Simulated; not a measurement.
# Ir2C4, PBEsol: a self-consistent calculation at fixed positions

Program: an electronic-structure code (development build), plane waves with its own PAW datasets. The cell is a known structure type with other elements put in, at an estimated volume. It was generated, and needn't be a real material.

## Input

Lengths are in Å, energies in eV and positions fractional. Keys for the starting density, mixing and convergence are left out.

```yaml
crystal:
  lattice:
    - [2.70044094, 2.3790587, 0.0]
    - [2.70044094, -2.3790587, 0.0]
    - [2.3577826, 0.0, -4.1457278]
  atoms:
    - { symbol: Ir, position: [0.5, 0.0, 0.0] }
    - { symbol: Ir, position: [0.0, 0.5, 0.5] }
    - { symbol: C, position: [0.31402, 0.0838, 0.66391] }
    - { symbol: C, position: [0.9162, 0.68598, 0.83609] }
    - { symbol: C, position: [0.68598, 0.9162, 0.33609] }
    - { symbol: C, position: [0.0838, 0.31402, 0.16391] }
kpoints:
  mp_grid: { grid: [5, 5, 4], shift: [0.0, 0.0, 0.0] }
magnetization:
  spin_polarized: false
scf:
  occupations: { method: gaussian, width: 0.0102 }
  lower_state_search: "off"
hamiltonian:
  pseudopotentials: { kind: paw }
  xc: pbesol
basis:
  ecutwfc: 420
```

## Result

- Free energy: -24572.1059 eV per cell, -4095.3510 eV per atom (its zero depends on the PAW datasets)
- Energy extrapolated to zero smearing: -24572.1054 eV per cell
- Valence electrons: 50
- k-points at the start of the run: 33
- Spin: not polarised

Electrons near each atom are the smooth valence density's integral over a sphere (radii in Å: Ir 1.40, C 1.06). The spheres may overlap, only waves up to 11 Å⁻¹ are summed, and the values aren't ionic charges.

| Atom | Electrons |
|---|---|
| Ir 1 | 17.42 |
| Ir 2 | 17.42 |
| C 3 | 4.14 |
| C 4 | 4.14 |
| C 5 | 4.14 |
| C 6 | 4.14 |

Long-wave Fourier components of the smooth valence density, as its integral over the cell times exp(-iG·r), in electrons:

| h k l | d, Å | Re | Im |
|---|---|---|---|
| 0 1 0 | 3.342 | 2.34 | 0.00 |
| 1 0 0 | 3.342 | 2.34 | 0.00 |
| 0 1 1 | 3.212 | 16.2 | 0.00 |
| 1 0 1 | 3.212 | -16.2 | 0.00 |
| 1 -1 0 | 2.379 | -14.1 | 0.00 |
| 1 1 0 | 2.347 | -20.2 | 0.00 |
| 0 1 -1 | 2.244 | 13.1 | 0.00 |
| 1 0 -1 | 2.244 | -13.1 | 0.00 |
| 1 1 2 | 2.177 | -13.9 | 0.00 |
| 0 1 2 | 2.129 | -3.95 | 0.00 |
| 1 0 2 | 2.129 | -3.95 | 0.00 |
| 0 0 2 | 2.073 | 9.72 | 0.00 |
| 1 -1 1 | 2.063 | 4.22 | 0.00 |
| 1 -1 -1 | 2.063 | -4.22 | 0.00 |

This state isn't known to be the ground state.
